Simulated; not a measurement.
# NdRbO2, r2SCAN: a self-consistent calculation at fixed positions

Program: an electronic-structure code (development build), plane waves with its own PAW datasets. The cell is strained, with displaced atoms. It was generated, and needn't be a real material.

## Input

Lengths are in Å, energies in eV and positions fractional. Keys for the starting density, mixing and convergence are left out.

```yaml
crystal:
  lattice:
    - [1.813538, 3.179969, -0.037086]
    - [-1.848871, 3.200368, -0.006617]
    - [-0.042883, -2.172046, 6.549404]
  atoms:
    - { symbol: Nd, position: [0.517702, 0.518204, 0.512231] }
    - { symbol: Rb, position: [0.97419, 0.981009, 0.997988] }
    - { symbol: O, position: [0.204862, 0.220047, 0.653942] }
    - { symbol: O, position: [0.754684, 0.757498, 0.347658] }
kpoints:
  mp_grid: { grid: [6, 6, 3], shift: [0.0, 0.0, 0.5] }
magnetization:
  spin_polarized: false
scf:
  occupations: { method: fermi_dirac }
  lower_state_search: standard
hamiltonian:
  pseudopotentials: { kind: paw }
  xc: r2scan
basis:
  ecutwfc: 500
```

## Result

- Free energy: -11763.2008 eV per cell, -2940.8002 eV per atom (its zero depends on the PAW datasets)
- Energy extrapolated to zero smearing: -11763.0612 eV per cell
- Valence electrons: 35
- k-points at the start of the run: 56
- Spin: not polarised

Electrons near each atom are the smooth valence density's integral over a sphere (radii in Å: Nd 1.40, Rb 1.40, O 0.95). The spheres may overlap, only waves up to 11 Å⁻¹ are summed, and the values aren't ionic charges.

| Atom | Electrons |
|---|---|
| Nd 1 | 11.73 |
| Rb 2 | 7.48 |
| O 3 | 5.71 |
| O 4 | 5.67 |

Long-wave Fourier components of the smooth valence density, as its integral over the cell times exp(-iG·r), in electrons:

| h k l | d, Å | Re | Im |
|---|---|---|---|
| 0 0 1 | 6.534 | -10.9 | 1.00 |
| 0 0 2 | 3.267 | 8.34 | -0.98 |
| 1 1 -1 | 3.155 | 0.47 | 2.83 |
| 0 1 0 | 3.154 | -1.40 | 1.41 |
| 1 0 0 | 3.110 | -1.05 | 1.66 |
| 0 1 -1 | 3.028 | 2.67 | -0.41 |
| 1 0 -1 | 3.027 | 2.54 | -0.69 |
| 1 1 0 | 3.021 | 1.77 | -2.08 |
| 1 1 -2 | 2.691 | 14.1 | 1.58 |
| 0 1 1 | 2.684 | 15.5 | -0.20 |
| 1 0 1 | 2.631 | 14.8 | 0.31 |
| 1 0 -2 | 2.487 | 4.81 | 1.14 |
| 0 1 -2 | 2.466 | 4.98 | 0.65 |
| 1 1 1 | 2.458 | 4.05 | 3.49 |

This state isn't known to be the ground state.
